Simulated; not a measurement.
# Cs2Pr2Zn2Te6, PBE: a self-consistent calculation at fixed positions

Program: an electronic-structure code (development build), plane waves with its own PAW datasets. The cell is a slab in vacuum. It was generated, and needn't be a real material.

## Input

Lengths are in Å, energies in eV and positions fractional. Keys for the starting density, mixing and convergence are left out.

```yaml
crystal:
  lattice:
    - [4.34362, 0.0, 0.0]
    - [2.410505, 14.185023, 0.0]
    - [0.0, 0.0, 13.808955]
  atoms:
    - { symbol: Cs, position: [0.000114, 0.508742, 0.41015] }
    - { symbol: Cs, position: [0.395859, 0.836671, 0.151127] }
    - { symbol: Pr, position: [0.137674, 0.185742, 0.25776] }
    - { symbol: Pr, position: [0.070311, 0.509143, 0.04531] }
    - { symbol: Zn, position: [0.569475, 0.377836, 0.178624] }
    - { symbol: Zn, position: [0.802721, 0.007745, 0.343468] }
    - { symbol: Te, position: [0.654268, 0.326112, 0.355824] }
    - { symbol: Te, position: [0.873889, 0.802686, 0.3553] }
    - { symbol: Te, position: [0.692205, 0.066202, 0.184649] }
    - { symbol: Te, position: [0.489447, 0.571765, 0.188522] }
    - { symbol: Te, position: [0.130036, 0.321044, 0.108829] }
    - { symbol: Te, position: [0.161137, 0.065582, 0.439249] }
kpoints:
  mp_grid: { grid: [4, 2, 1], shift: [0.5, 0.5, 0.0] }
magnetization:
  spin_polarized: false
scf:
  occupations: { method: fermi_dirac }
  lower_state_search: "off"
hamiltonian:
  pseudopotentials: { kind: paw }
  xc: pbe
basis:
  ecutwfc: 420
```

## Result

- Free energy: -73733.4012 eV per cell, -6144.4501 eV per atom (its zero depends on the PAW datasets)
- Energy extrapolated to zero smearing: -73732.8345 eV per cell
- Valence electrons: 164
- k-points at the start of the run: 4
- Spin: not polarised

Electrons near each atom are the smooth valence density's integral over a sphere (radii in Å: Cs 1.40, Pr 1.40, Zn 1.40, Te 1.40). The spheres may overlap, only waves up to 11 Å⁻¹ are summed, and the values aren't ionic charges.

| Atom | Electrons |
|---|---|
| Cs 1 | 6.70 |
| Cs 2 | 6.70 |
| Pr 3 | 10.55 |
| Pr 4 | 10.53 |
| Zn 5 | 11.51 |
| Zn 6 | 11.54 |
| Te 7 | 14.24 |
| Te 8 | 14.00 |
| Te 9 | 14.35 |
| Te 10 | 14.18 |
| Te 11 | 14.42 |
| Te 12 | 14.22 |

Long-wave Fourier components of the smooth valence density, as the integral over the cell of the density times exp(-iG·r), in electrons:

| h k l | d, Å | Re | Im |
|---|---|---|---|
| 0 1 0 | 14.185 | -2.30 | -30.6 |
| 0 0 1 | 13.809 | -2.11 | -117 |
| 0 1 1 | 9.895 | -50.9 | -5.87 |
| 0 1 -1 | 9.895 | -6.69 | -2.05 |
| 0 2 0 | 7.093 | 17.9 | 5.82 |
| 0 0 2 | 6.904 | -25.9 | -0.30 |
| 0 2 1 | 6.309 | 5.13 | 0.03 |
| 0 2 -1 | 6.309 | -4.40 | 11.6 |
| 0 1 2 | 6.208 | -15.2 | 30.6 |
| 0 1 -2 | 6.208 | 1.04 | -19.4 |
| 0 2 2 | 4.947 | 9.02 | -1.75 |
| 0 2 -2 | 4.947 | 11.6 | 6.32 |
| 0 3 0 | 4.728 | 8.50 | -17.3 |
| 0 0 3 | 4.603 | -8.81 | -28.2 |

This state isn't known to be the ground state. Spin polarisation was switched off, and a magnetic state may lie much lower.
